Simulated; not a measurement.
# Cd2FP2, r2SCAN: a self-consistent calculation at fixed positions

Program: an electronic-structure code (development build), plane waves with its own PAW datasets. The cell is a known structure type with other elements put in, at an estimated volume, with no exact symmetry. It was generated, and needn't be a real material.

## Input

Lengths are in Å, energies in eV and positions fractional. Keys for the starting density, mixing and convergence are left out.

```yaml
crystal:
  lattice:
    - [2.14263669, 3.55127974, -0.01901311]
    - [-2.06668456, 3.50742902, 0.08093811]
    - [-0.16431053, 0.05877353, 6.47801056]
  atoms:
    - { symbol: Cd, position: [0.332183, 0.317303, 0.63742] }
    - { symbol: Cd, position: [0.667613, 0.611941, 0.353606] }
    - { symbol: F, position: [0.9999, 0.984135, 0.998597] }
    - { symbol: P, position: [0.323519, 0.347613, 0.252933] }
    - { symbol: P, position: [0.687486, 0.658815, 0.772583] }
kpoints:
  mp_grid: { grid: [5, 5, 3], shift: [0.5, 0.5, 0.5] }
magnetization:
  spin_polarized: false
scf:
  occupations: { method: fermi_dirac }
  lower_state_search: "off"
hamiltonian:
  pseudopotentials: { kind: paw }
  xc: r2scan
basis:
  ecutwfc: 500
```

## Result

- Free energy: -18860.5733 eV per cell, -3772.1147 eV per atom (its zero depends on the PAW datasets)
- Energy extrapolated to zero smearing: -18860.5076 eV per cell
- Valence electrons: 57
- k-points at the start of the run: 38
- Spin: not polarised

Electrons near each atom are the smooth valence density's integral over a sphere (radii in Å: Cd 1.40, F 0.96, P 1.39). The spheres may overlap, only waves up to 11 Å⁻¹ are summed, and the values aren't ionic charges.

| Atom | Electrons |
|---|---|
| Cd 1 | 18.96 |
| Cd 2 | 19.01 |
| F 3 | 6.59 |
| P 4 | 4.49 |
| P 5 | 4.21 |

Long-wave Fourier components of the smooth valence density, as its integral over the cell times exp(-iG·r), in electrons:

| h k l | d, Å | Re | Im |
|---|---|---|---|
| 0 0 1 | 6.471 | -15.4 | -0.64 |
| 1 0 0 | 3.647 | -10.9 | 0.01 |
| 0 1 0 | 3.578 | -14.1 | -3.36 |
| 1 1 0 | 3.528 | -7.93 | -1.84 |
| 0 0 2 | 3.236 | -4.13 | 0.40 |
| 1 0 -1 | 3.224 | -1.00 | 0.37 |
| 0 1 1 | 3.202 | 29.5 | 7.91 |
| 1 0 1 | 3.133 | 29.5 | 1.25 |
| 1 1 1 | 3.122 | -3.66 | -3.00 |
| 1 1 -1 | 3.074 | 28.2 | 5.52 |
| 0 1 -1 | 3.065 | 2.05 | -0.64 |
| 0 1 2 | 2.464 | -8.74 | -3.78 |
| 1 0 -2 | 2.461 | 27.6 | -1.17 |
| 1 1 2 | 2.407 | 27.0 | 6.50 |

This state isn't known to be the ground state.
